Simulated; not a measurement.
# Y2C4P, r2SCAN: a self-consistent calculation at fixed positions

Program: an electronic-structure code (development build), plane waves with its own PAW datasets. The cell is a crystal's, with a point defect. It was generated, and needn't be a real material.

## Input

Lengths are in Å, energies in eV and positions fractional. Keys for the starting density, mixing and convergence are left out.

```yaml
crystal:
  lattice:
    - [-2.039515, 1.93935, 3.379129]
    - [4.067377, -0.000425, -0.006673]
    - [2.038666, 5.984624, -3.478614]
  atoms:
    - { symbol: "Y", position: [0.005267, 0.02264, 0.994817] }
    - { symbol: "Y", position: [0.494843, 0.014334, 0.497517] }
    - { symbol: C, position: [0.095319, 0.406903, 0.297304] }
    - { symbol: C, position: [0.599224, 0.391683, 0.806822] }
    - { symbol: C, position: [0.401679, 0.597811, 0.20634] }
    - { symbol: C, position: [0.89362, 0.597125, 0.697527] }
    - { symbol: P, position: [0.520486, 0.986728, 0.132059] }
kpoints:
  mp_grid: { grid: [5, 5, 3], shift: [0.0, 0.5, 0.5] }
magnetization:
  spin_polarized: false
scf:
  occupations: { method: gaussian, width: 0.0197 }
  lower_state_search: "off"
hamiltonian:
  pseudopotentials: { kind: paw }
  xc: r2scan
total_charge: 2
basis:
  ecutwfc: 500
```

## Result

- Free energy: -9497.1824 eV per cell, -1356.7403 eV per atom (its zero depends on the PAW datasets)
- Energy extrapolated to zero smearing: -9497.1823 eV per cell
- Valence electrons: 41
- k-points at the start of the run: 38
- Spin: not polarised

Electrons near each atom are the smooth valence density's integral over a sphere (radii in Å: Y 1.40, C 1.06, P 1.39). The spheres may overlap, only waves up to 11 Å⁻¹ are summed, and the values aren't ionic charges.

| Atom | Electrons |
|---|---|
| Y 1 | 8.88 |
| Y 2 | 8.45 |
| C 3 | 3.85 |
| C 4 | 3.85 |
| C 5 | 4.77 |
| C 6 | 3.83 |
| P 7 | 6.11 |

Long-wave Fourier components of the smooth valence density, as its integral over the cell times exp(-iG·r), in electrons:

| h k l | d, Å | Re | Im |
|---|---|---|---|
| 0 0 1 | 6.921 | 2.83 | -2.93 |
| 1 0 0 | 3.893 | -2.64 | 0.07 |
| 1 -1 -1 | 3.496 | 1.54 | -0.44 |
| 1 -1 0 | 3.490 | -2.46 | 0.26 |
| 0 1 0 | 3.486 | 5.76 | -1.35 |
| 0 1 1 | 3.484 | 2.13 | -1.98 |
| 0 0 2 | 3.460 | 3.20 | -1.61 |
| 1 0 -1 | 3.400 | 12.9 | -1.79 |
| 1 0 1 | 3.386 | 2.02 | 2.13 |
| 1 -1 -2 | 2.848 | -0.04 | -1.92 |
| 0 1 -1 | 2.840 | 0.98 | 0.57 |
| 1 -1 1 | 2.838 | 17.7 | 2.78 |
| 0 1 2 | 2.837 | 18.6 | -2.54 |
| 1 0 -2 | 2.592 | 0.32 | -1.38 |

This state isn't known to be the ground state.
